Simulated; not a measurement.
# Si3ICe2, a composed functional: a self-consistent calculation at fixed positions

Program: an electronic-structure code (development build), plane waves with its own PAW datasets. The cell is a crystal's, with a point defect. It was generated, and needn't be a real material.

## Input

Lengths are in Å, energies in eV and positions fractional. Keys for the starting density, mixing and convergence are left out.

```yaml
crystal:
  lattice:
    - [-0.002477, 4.524474, -0.001248]
    - [4.433657, -0.002477, -0.020207]
    - [2.249236, 2.263077, -7.291897]
  atoms:
    - { symbol: Si, position: [0.449125, 0.423455, 0.153143] }
    - { symbol: I, position: [0.187751, 0.666111, 0.656966] }
    - { symbol: Si, position: [0.30339, 0.838164, 0.311127] }
    - { symbol: Si, position: [0.610654, 0.618982, 0.844314] }
    - { symbol: Ce, position: [0.967387, 0.003222, 0.025263] }
    - { symbol: Ce, position: [0.766318, 0.267059, 0.482694] }
kpoints:
  mp_grid: { grid: [4, 4, 3], shift: [0.5, 0.0, 0.5] }
magnetization:
  spin_polarized: false
scf:
  occupations: { method: fermi_dirac, width: 0.0637 }
  lower_state_search: standard
hamiltonian:
  pseudopotentials: { kind: paw }
  xc: { exchange: r2scan, correlation: pbe }
basis:
  ecutwfc: 500
```

## Result

- Free energy: -22622.9671 eV per cell, -3770.4945 eV per atom (its zero depends on the PAW datasets)
- Energy extrapolated to zero smearing: -22622.8885 eV per cell
- Valence electrons: 53
- k-points at the start of the run: 24
- Spin: not polarised

Electrons near each atom are the smooth valence density's integral over a sphere (radii in Å: Si 1.40, I 1.40, Ce 1.40). The spheres may overlap, only waves up to 11 Å⁻¹ are summed, and the values aren't ionic charges.

| Atom | Electrons |
|---|---|
| Si 1 | 3.45 |
| I 2 | 15.26 |
| Si 3 | 3.44 |
| Si 4 | 3.47 |
| Ce 5 | 9.27 |
| Ce 6 | 9.27 |

Long-wave Fourier components of the smooth valence density, as its integral over the cell times exp(-iG·r), in electrons:

| h k l | d, Å | Re | Im |
|---|---|---|---|
| 0 0 1 | 7.281 | -5.96 | 7.01 |
| 1 0 1 | 4.321 | 8.81 | 5.82 |
| 1 0 0 | 4.320 | 8.11 | -4.42 |
| 0 1 1 | 4.252 | -1.39 | -6.84 |
| 0 1 0 | 4.231 | -2.43 | 6.14 |
| 0 0 2 | 3.640 | 4.50 | -10.0 |
| 1 0 2 | 3.311 | -5.43 | 5.36 |
| 1 0 -1 | 3.309 | -5.71 | -0.89 |
| 0 1 2 | 3.289 | 14.2 | -5.83 |
| 0 1 -1 | 3.259 | 15.6 | 5.32 |
| 1 -1 0 | 3.168 | -9.34 | 2.10 |
| 1 1 1 | 3.165 | -9.36 | 0.21 |
| 1 -1 -1 | 2.912 | 16.5 | 7.66 |
| 1 1 2 | 2.910 | 14.6 | -8.54 |

This state isn't known to be the ground state.
